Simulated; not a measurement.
# As2Rh2Na2, PBEsol +U: a self-consistent calculation at fixed positions

Program: an electronic-structure code (development build), plane waves with its own PAW datasets. The cell is a known structure type with other elements put in, then strained and with its atoms displaced. It was generated, and needn't be a real material.

## Input

Lengths are in Å, energies in eV and positions fractional. Keys for the starting density, mixing and convergence are left out.

```yaml
crystal:
  lattice:
    - [4.260591, -0.034588, 0.016579]
    - [-0.034588, 4.240369, -0.004196]
    - [0.026762, -0.006773, 6.868932]
  atoms:
    - { symbol: As, position: [0.258162, 0.243874, 0.21652] }
    - { symbol: As, position: [0.712996, 0.722006, 0.799682] }
    - { symbol: Rh, position: [0.722235, 0.283562, 0.002018] }
    - { symbol: Rh, position: [0.272204, 0.709727, 0.015765] }
    - { symbol: Na, position: [0.267165, 0.26314, 0.602634] }
    - { symbol: Na, position: [0.741416, 0.773415, 0.387412] }
kpoints:
  mp_grid: { grid: [4, 4, 3], shift: [0.5, 0.5, 0.5] }
magnetization:
  spin_polarized: false
scf:
  occupations: { method: gaussian, width: 0.0182 }
  lower_state_search: "off"
hamiltonian:
  pseudopotentials: { kind: paw }
  xc: pbesol
  hubbard:
    projectors: all-electron-ortho-atomic
    sites: [{ species: Rh, l: d, u_eff: 1.8 }]
basis:
  ecutwfc: 420
```

## Result

- Free energy: -25254.3532 eV per cell, -4209.0589 eV per atom (its zero depends on the PAW datasets)
- Energy extrapolated to zero smearing: -25254.3523 eV per cell
- Valence electrons: 82
- k-points at the start of the run: 24
- Spin: not polarised

Electrons near each atom are the smooth valence density's integral over a sphere (radii in Å: As 1.40, Rh 1.40, Na 1.40). The spheres may overlap, only waves up to 11 Å⁻¹ are summed, and the values aren't ionic charges.

| Atom | Electrons |
|---|---|
| As 1 | 14.17 |
| As 2 | 14.22 |
| Rh 3 | 16.31 |
| Rh 4 | 16.30 |
| Na 5 | 8.32 |
| Na 6 | 8.30 |

Eigenvalues of the Hubbard occupation matrices (for one spin):

- Rh 3 4d: 0.78 0.82 0.84 0.87 0.90
- Rh 4 4d: 0.78 0.83 0.83 0.87 0.90

Long-wave Fourier components of the smooth valence density, as its integral over the cell times exp(-iG·r), in electrons:

| h k l | d, Å | Re | Im |
|---|---|---|---|
| 0 0 1 | 6.869 | 25.1 | -2.50 |
| 1 0 0 | 4.260 | -8.83 | -0.35 |
| 0 1 0 | 4.240 | -7.33 | -0.36 |
| 1 0 1 | 3.633 | -17.4 | -0.65 |
| 0 1 -1 | 3.611 | 5.03 | 4.16 |
| 1 0 -1 | 3.608 | 9.60 | 3.16 |
| 0 1 1 | 3.605 | -18.0 | -1.78 |
| 0 0 2 | 3.434 | 7.54 | -0.49 |
| 1 -1 0 | 3.030 | 13.4 | 0.90 |
| 1 1 0 | 2.981 | -11.1 | -1.17 |
| 1 -1 1 | 2.779 | -23.6 | -0.25 |
| 1 -1 -1 | 2.765 | -23.4 | -1.38 |
| 1 1 1 | 2.739 | 28.3 | -1.53 |
| 1 1 -1 | 2.731 | 21.4 | -2.06 |

This state isn't known to be the ground state.
